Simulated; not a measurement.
# Be3F6, PBE: a self-consistent calculation at fixed positions

Program: an electronic-structure code (development build), plane waves with its own PAW datasets. The cell is strained, with displaced atoms. It was generated, and needn't be a real material.

## Input

Lengths are in Å, energies in eV and positions fractional. Keys for the starting density, mixing and convergence are left out.

```yaml
crystal:
  lattice:
    - [2.581564, 4.244394, 0.016415]
    - [-2.398276, 4.138573, 0.048786]
    - [-0.035543, 0.041331, 5.423006]
  atoms:
    - { symbol: Be, position: [0.493556, 0.510284, 0.008245] }
    - { symbol: Be, position: [0.497496, 0.986579, 0.329429] }
    - { symbol: Be, position: [0.017555, 0.482342, 0.681271] }
    - { symbol: F, position: [0.200488, 0.249999, 0.512534] }
    - { symbol: F, position: [0.777012, 0.434178, 0.837661] }
    - { symbol: F, position: [0.593207, 0.211606, 0.154229] }
    - { symbol: F, position: [0.800215, 0.819603, 0.497818] }
    - { symbol: F, position: [0.201143, 0.567926, 0.823844] }
    - { symbol: F, position: [0.41652, 0.809724, 0.136301] }
kpoints:
  mp_grid: { grid: [4, 4, 4], shift: [0.0, 0.5, 0.0] }
magnetization:
  spin_polarized: false
scf:
  occupations: { method: fermi_dirac }
  lower_state_search: "off"
hamiltonian:
  pseudopotentials: { kind: paw }
  xc: pbe
basis:
  ecutwfc: 420
```

## Result

- Free energy: -5140.0292 eV per cell, -571.1144 eV per atom (its zero depends on the PAW datasets)
- Energy extrapolated to zero smearing: -5140.0292 eV per cell
- Valence electrons: 48
- k-points at the start of the run: 32
- Spin: not polarised

Electrons near each atom are the smooth valence density's integral over a sphere (radii in Å: Be 1.31, F 0.96). The spheres may overlap, only waves up to 11 Å⁻¹ are summed, and the values aren't ionic charges.

| Atom | Electrons |
|---|---|
| Be 1 | 5.87 |
| Be 2 | 4.41 |
| Be 3 | 6.82 |
| F 4 | 6.84 |
| F 5 | 6.82 |
| F 6 | 6.83 |
| F 7 | 6.77 |
| F 8 | 6.85 |
| F 9 | 6.85 |

Long-wave Fourier components of the smooth valence density, as its integral over the cell times exp(-iG·r), in electrons:

| h k l | d, Å | Re | Im |
|---|---|---|---|
| 0 0 1 | 5.422 | 1.38 | 1.58 |
| 1 0 0 | 4.362 | -4.62 | 0.47 |
| 0 1 0 | 4.199 | -5.83 | -0.78 |
| 1 1 0 | 4.188 | -6.01 | 2.19 |
| 1 0 -1 | 3.405 | -10.0 | -11.0 |
| 1 0 1 | 3.393 | -7.79 | 11.8 |
| 0 1 1 | 3.352 | -6.09 | -12.2 |
| 1 1 1 | 3.340 | 13.4 | -4.16 |
| 1 1 -1 | 3.289 | 13.4 | -2.29 |
| 0 1 -1 | 3.289 | -5.84 | 13.6 |
| 0 0 2 | 2.711 | 2.18 | -1.92 |
| 1 -1 0 | 2.488 | -4.06 | 1.52 |
| 2 1 0 | 2.481 | -4.61 | 3.84 |
| 1 2 0 | 2.391 | -1.96 | 0.88 |

This state isn't known to be the ground state.
